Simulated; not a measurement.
# Pb2CoTeO6, a composed functional: a self-consistent calculation at fixed positions

Program: an electronic-structure code (development build), plane waves with its own PAW datasets. The cell is a slab in vacuum. It was generated, and needn't be a real material.

## Input

Lengths are in Å, energies in eV and positions fractional. Keys for the starting density, mixing and convergence are left out.

```yaml
crystal:
  lattice:
    - [5.675371, 0.0, 0.0]
    - [-2.750245, 4.970962, 0.0]
    - [0.0, 0.0, 20.46032793]
  atoms:
    - { symbol: Pb, position: [0.605125, 0.367138, 0.47443358] }
    - { symbol: Pb, position: [0.947828, 0.03489, 0.58456189] }
    - { symbol: Co, position: [0.964685, 0.03961, 0.41543811] }
    - { symbol: Te, position: [0.28197, 0.719334, 0.52873151] }
    - { symbol: O, position: [0.124325, 0.369917, 0.47298461] }
    - { symbol: O, position: [0.603827, 0.869485, 0.47788977] }
    - { symbol: O, position: [0.424645, 0.01229, 0.58315212] }
    - { symbol: O, position: [0.956301, 0.538851, 0.58144544] }
    - { symbol: O, position: [0.119575, 0.860775, 0.47625278] }
    - { symbol: O, position: [0.445697, 0.545306, 0.57993114] }
kpoints:
  mp_grid: { grid: [4, 4, 1], shift: [0.0, 0.5, 0.0] }
magnetization:
  spin_polarized: false
scf:
  occupations: { method: fermi_dirac }
  lower_state_search: "off"
hamiltonian:
  pseudopotentials: { kind: paw }
  xc: { exchange: r2scan, correlation: pbesol }
efield:
  axis: 3
  dipole_correction: true
basis:
  ecutwfc: 500
```

## Result

- Free energy: -39419.6815 eV per cell, -3941.9682 eV per atom (its zero depends on the PAW datasets)
- Energy extrapolated to zero smearing: -39419.5656 eV per cell
- Valence electrons: 97
- k-points at the start of the run: 8
- Spin: not polarised

Electrons near each atom are the smooth valence density's integral over a sphere (radii in Å: Pb 1.40, Co 1.39, Te 1.40, O 0.95). The spheres may overlap, only waves up to 11 Å⁻¹ are summed, and the values aren't ionic charges.

| Atom | Electrons |
|---|---|
| Pb 1 | 11.68 |
| Pb 2 | 11.65 |
| Co 3 | 16.08 |
| Te 4 | 15.43 |
| O 5 | 5.66 |
| O 6 | 5.74 |
| O 7 | 5.74 |
| O 8 | 5.64 |
| O 9 | 5.82 |
| O 10 | 5.63 |

Long-wave Fourier components of the smooth valence density, as its integral over the cell times exp(-iG·r), in electrons:

| h k l | d, Å | Re | Im |
|---|---|---|---|
| 0 0 1 | 20.460 | -88.8 | 5.25 |
| 0 0 2 | 10.230 | 66.9 | -8.18 |
| 0 0 3 | 6.820 | -38.0 | 7.49 |
| 0 0 4 | 5.115 | 10.4 | -3.37 |
| 0 1 0 | 4.971 | 13.4 | 5.08 |
| 1 0 0 | 4.966 | 12.2 | -6.23 |
| 1 -1 0 | 4.891 | 5.69 | 9.45 |
| 0 1 1 | 4.830 | -15.5 | -9.66 |
| 0 1 -1 | 4.830 | -5.98 | -1.16 |
| 1 0 1 | 4.826 | -5.83 | 2.06 |
| 1 0 -1 | 4.826 | -13.3 | 11.0 |
| 1 -1 1 | 4.757 | -3.25 | -14.8 |
| 1 -1 -1 | 4.757 | -3.87 | -1.34 |
| 0 1 2 | 4.471 | 12.3 | 13.6 |

This state isn't known to be the ground state.
